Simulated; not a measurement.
# TlMg, a composed functional: a self-consistent calculation at fixed positions

Program: an electronic-structure code (development build), plane waves with its own PAW datasets. The cell is a known structure type with other elements put in, at an estimated volume. It was generated, and needn't be a real material.

## Input

Lengths are in Å, energies in eV and positions fractional. Keys for the starting density, mixing and convergence are left out.

```yaml
crystal:
  lattice:
    - [0.0, 2.717927, 2.717927]
    - [2.717927, 0.0, 2.717927]
    - [2.717927, 2.717927, 0.0]
  atoms:
    - { symbol: Tl, position: [0.0, 0.0, 0.0] }
    - { symbol: Mg, position: [0.5, 0.5, 0.5] }
kpoints:
  mp_grid: { grid: [6, 6, 6], shift: [0.0, 0.0, 0.0] }
magnetization:
  spin_polarized: false
scf:
  occupations: { method: cold, width: 0.0148 }
  lower_state_search: "off"
hamiltonian:
  pseudopotentials: { kind: paw }
  xc: { exchange: { b88: 0.42, slater: 0.58 }, correlation: lyp }
basis:
  ecutwfc: 420
```

## Result

- Free energy: -13123.8410 eV per cell, -6561.9205 eV per atom (its zero depends on the PAW datasets)
- Energy extrapolated to zero smearing: -13123.8408 eV per cell
- Valence electrons: 23
- k-points at the start of the run: 16
- Spin: not polarised

Electrons near each atom are the smooth valence density's integral over a sphere (radii in Å: Tl 1.40, Mg 1.40). The spheres may overlap, only waves up to 11 Å⁻¹ are summed, and the values aren't ionic charges.

| Atom | Electrons |
|---|---|
| Tl 1 | 11.59 |
| Mg 2 | 9.25 |

Long-wave Fourier components of the smooth valence density, as its integral over the cell times exp(-iG·r), in electrons:

| h k l | d, Å | Re | Im |
|---|---|---|---|
| 0 1 1 | 2.718 | 12.8 | 0.00 |
| 1 0 1 | 2.718 | 12.8 | 0.00 |
| 1 1 0 | 2.718 | 12.8 | 0.00 |
| 0 1 -1 | 1.922 | 9.03 | 0.00 |
| 1 0 -1 | 1.922 | 9.03 | 0.00 |
| 1 1 2 | 1.922 | 9.03 | 0.00 |
| 1 2 1 | 1.922 | 9.03 | 0.00 |
| 1 -1 0 | 1.922 | 9.03 | 0.00 |
| 2 1 1 | 1.922 | 9.03 | 0.00 |
| 1 1 -1 | 1.639 | -2.59 | 0.00 |
| 1 2 0 | 1.639 | -2.59 | 0.00 |
| 2 1 0 | 1.639 | -2.59 | 0.00 |
| 2 2 1 | 1.639 | -2.59 | 0.00 |
| 0 1 2 | 1.639 | -2.59 | 0.00 |

This state isn't known to be the ground state.
